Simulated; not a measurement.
# Ge3Rh3N3, HSE06: a self-consistent calculation at fixed positions

Program: an electronic-structure code (development build), plane waves with its own PAW datasets. The cell is a known structure type with other elements put in, at an estimated volume. It was generated, and needn't be a real material.

## Input

Lengths are in Å, energies in eV and positions fractional. Keys for the starting density, mixing and convergence are left out.

```yaml
crystal:
  lattice:
    - [3.202382, 5.546687, 0.0]
    - [-3.202382, 5.546687, 0.0]
    - [0.0, 0.0, 3.201109]
  atoms:
    - { symbol: Ge, position: [0.73784, 0.26216, 0.5] }
    - { symbol: Ge, position: [0.26216, 0.0, 0.5] }
    - { symbol: Ge, position: [0.0, 0.73784, 0.5] }
    - { symbol: Rh, position: [0.0, 0.0, 0.0] }
    - { symbol: "N", position: [0.40395, 0.59605, 0.0] }
    - { symbol: "N", position: [0.59605, 0.0, 0.0] }
    - { symbol: "N", position: [0.0, 0.40395, 0.0] }
    - { symbol: Rh, position: [0.3333, 0.3334, 0.5] }
    - { symbol: Rh, position: [0.6667, 0.6666, 0.5] }
kpoints:
  mp_grid: { grid: [2, 2, 4], shift: [0, 0, 0] }
magnetization:
  spin_polarized: false
scf:
  occupations: { method: fermi_dirac, width: 0.0132 }
hamiltonian:
  pseudopotentials: { kind: paw }
  xc: hse06
basis:
  ecutwfc: 420
```

## Result

The hybrid ran on the mesh above. Its free energy and density were then corrected to a 3×3×6 mesh, by adding the change that a PBE run showed between the two meshes.

- Free energy: -33241.9755 eV per cell, -3693.5528 eV per atom (its zero depends on the PAW datasets)
- Valence electrons: 108
- k-points at the start of the run: 9
- Spin: not polarised

Electrons near each atom are the smooth valence density's integral over a sphere (radii in Å: Ge 1.40, Rh 1.40, N 1.02). The spheres may overlap, only waves up to 11 Å⁻¹ are summed, and the values aren't ionic charges.

| Atom | Electrons |
|---|---|
| Ge 1 | 13.41 |
| Ge 2 | 13.41 |
| Ge 3 | 13.41 |
| Rh 4 | 17.07 |
| N 5 | 4.41 |
| N 6 | 4.41 |
| N 7 | 4.41 |
| Rh 8 | 16.26 |
| Rh 9 | 16.26 |

Long-wave Fourier components of the smooth valence density, as its integral over the cell times exp(-iG·r), in electrons:

| h k l | d, Å | Re | Im |
|---|---|---|---|
| 0 1 0 | 5.547 | 7.48 | 0.00 |
| 1 0 0 | 5.547 | 7.50 | 0.00 |
| 1 1 0 | 5.547 | 7.50 | 0.00 |
| 1 2 0 | 3.202 | 18.0 | -14.1 |
| 1 -1 0 | 3.202 | 18.0 | -14.1 |
| 2 1 0 | 3.202 | 18.0 | 14.1 |
| 0 0 1 | 3.201 | -30.6 | 0.00 |
| 0 2 0 | 2.773 | -3.64 | 0.00 |
| 2 0 0 | 2.773 | -3.67 | 0.00 |
| 2 2 0 | 2.773 | -3.67 | 0.00 |
| 0 1 1 | 2.772 | 10.2 | 0.00 |
| 0 1 -1 | 2.772 | 10.2 | 0.00 |
| 1 0 1 | 2.772 | 10.2 | 0.00 |
| 1 0 -1 | 2.772 | 10.2 | 0.00 |

This state isn't known to be the ground state.
